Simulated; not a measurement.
# Ni2P2Y, PBE: a self-consistent calculation at fixed positions

Program: an electronic-structure code (development build), plane waves with its own PAW datasets. The cell is a known structure type with other elements put in, then strained and with its atoms displaced. It was generated, and needn't be a real material.

## Input

Lengths are in Å, energies in eV and positions fractional. Keys for the starting density, mixing and convergence are left out.

```yaml
crystal:
  lattice:
    - [-0.034741, 3.890226, 0.063794]
    - [3.884501, -0.034741, 0.018365]
    - [1.902518, 1.850065, -4.675466]
  atoms:
    - { symbol: Ni, position: [0.748312, 0.267392, 0.505771] }
    - { symbol: Ni, position: [0.271323, 0.750678, 0.479096] }
    - { symbol: P, position: [0.373915, 0.401998, 0.22962] }
    - { symbol: P, position: [0.647906, 0.577723, 0.773333] }
    - { symbol: "Y", position: [0.014912, 0.981502, 0.981552] }
kpoints:
  mp_grid: { grid: [5, 5, 4], shift: [0.5, 0.0, 0.0] }
magnetization:
  spin_polarized: false
scf:
  occupations: { method: fermi_dirac }
  lower_state_search: "off"
hamiltonian:
  pseudopotentials: { kind: paw }
  xc: pbe
basis:
  ecutwfc: 420
```

## Result

- Free energy: -17044.1720 eV per cell, -3408.8344 eV per atom (its zero depends on the PAW datasets)
- Energy extrapolated to zero smearing: -17044.1392 eV per cell
- Valence electrons: 57
- k-points at the start of the run: 51
- Spin: not polarised

Electrons near each atom are the smooth valence density's integral over a sphere (radii in Å: Ni 1.38, P 1.39, Y 1.40). The spheres may overlap, only waves up to 11 Å⁻¹ are summed, and the values aren't ionic charges.

| Atom | Electrons |
|---|---|
| Ni 1 | 18.10 |
| Ni 2 | 18.06 |
| P 3 | 5.12 |
| P 4 | 5.16 |
| Y 5 | 9.01 |

Long-wave Fourier components of the smooth valence density, as its integral over the cell times exp(-iG·r), in electrons:

| h k l | d, Å | Re | Im |
|---|---|---|---|
| 0 0 1 | 4.715 | -23.0 | -0.61 |
| 1 0 0 | 3.637 | 1.02 | -0.24 |
| 0 1 0 | 3.604 | 0.58 | 0.58 |
| 0 1 1 | 3.579 | 7.10 | 1.26 |
| 1 0 1 | 3.554 | 1.88 | 0.46 |
| 1 -1 0 | 2.773 | -18.6 | -1.26 |
| 1 1 1 | 2.723 | -18.5 | 2.45 |
| 1 0 -1 | 2.485 | 9.25 | -1.36 |
| 0 1 -1 | 2.455 | 4.03 | 0.14 |
| 0 1 2 | 2.432 | -0.30 | 1.21 |
| 1 -1 -1 | 2.408 | 26.9 | -2.44 |
| 1 0 2 | 2.406 | 6.90 | 0.55 |
| 1 1 0 | 2.389 | 27.9 | -2.75 |
| 1 -1 1 | 2.373 | 28.4 | 0.56 |

This state isn't known to be the ground state.
